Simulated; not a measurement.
# H2O2FeC2, r2SCAN +U: a self-consistent calculation at fixed positions

Program: an electronic-structure code (development build), plane waves with its own PAW datasets. The cell is a known structure type with other elements put in, at an estimated volume. It was generated, and needn't be a real material.

## Input

Lengths are in Å, energies in eV and positions fractional. Keys for the starting density, mixing and convergence are left out.

```yaml
crystal:
  lattice:
    - [2.62630603, 0.0, 0.0]
    - [-1.31315252, 2.274451, 0.0]
    - [0.0, 0.0, 27.91627569]
  atoms:
    - { symbol: H, position: [0.66667, 0.33333, 0.38533] }
    - { symbol: O, position: [0.66667, 0.33333, 0.41826] }
    - { symbol: Fe, position: [0.0, 0.0, 0.45852], spin: 4.0 }
    - { symbol: O, position: [0.33333, 0.66667, 0.49822] }
    - { symbol: H, position: [0.33333, 0.66667, 0.53125] }
    - { symbol: C, position: [0.33333, 0.66667, 0.61751] }
    - { symbol: C, position: [0.66667, 0.33333, 0.6175] }
kpoints:
  mp_grid: { grid: [8, 8, 1], shift: [0.0, 0.0, 0.5] }
magnetization:
  spin_polarized: true
scf:
  occupations: { method: cold, width: 0.0387 }
hamiltonian:
  pseudopotentials: { kind: paw }
  xc: r2scan
  hubbard:
    projectors: all-electron-ortho-atomic
    sites: [{ species: Fe, l: d, u_eff: 7.0 }]
basis:
  ecutwfc: 500
```

## Result

- Free energy: -6153.3035 eV per cell, -879.0434 eV per atom (its zero depends on the PAW datasets)
- Energy extrapolated to zero smearing: -6153.3033 eV per cell
- Valence electrons: 38
- k-points at the start of the run: 34 (the crystal's symmetry wasn't imposed)
- Spin: collinear
- Total spin moment of the cell: about 0.0 μB

Electrons near each atom are the smooth valence density's integral over a sphere (radii in Å: H 0.66, O 0.95, Fe 1.40, C 1.06). The spheres may overlap, only waves up to 11 Å⁻¹ are summed, and the values aren't ionic charges. The spin moments are the program's own, from other spheres that don't overlap.

| Atom | Electrons | Spin moment, μB |
|---|---|---|
| H 1 | 1.19 | 0.00 |
| O 2 | 6.13 | 0.00 |
| Fe 3 | 17.53 | 0.03 |
| O 4 | 6.14 | 0.00 |
| H 5 | 1.18 | 0.00 |
| C 6 | 4.33 | -0.01 |
| C 7 | 4.32 | -0.01 |

Eigenvalues of the Hubbard occupation matrices (spin up; spin down):

- Fe 3 3d: 0.14 0.15 0.99 0.99 0.99; 0.14 0.14 0.96 0.99 0.99

Long-wave Fourier components of the smooth valence density, as its integral over the cell times exp(-iG·r), in electrons:

| h k l | d, Å | Re | Im |
|---|---|---|---|
| 0 0 1 | 27.916 | -34.2 | -2.21 |
| 0 0 2 | 13.958 | 24.4 | 5.89 |
| 0 0 3 | 9.305 | -12.7 | -11.2 |
| 0 0 4 | 6.979 | 3.34 | 16.5 |
| 0 0 5 | 5.583 | 1.34 | -19.7 |
| 0 0 6 | 4.653 | -1.67 | 18.9 |
| 0 0 7 | 3.988 | -0.12 | -14.4 |
| 0 0 8 | 3.490 | 1.48 | 7.97 |
| 0 0 9 | 3.102 | -1.01 | -1.96 |
| 0 0 10 | 2.792 | -1.15 | -1.70 |
| 0 0 11 | 2.538 | 3.77 | 2.55 |
| 0 0 12 | 2.326 | -5.51 | -1.51 |
| 0 1 0 | 2.275 | 3.93 | 0.01 |
| 1 0 0 | 2.274 | 3.94 | -0.01 |

A later search on this cell and these settings reached a state 6.3 meV per atom lower, so the state above isn't the ground state.
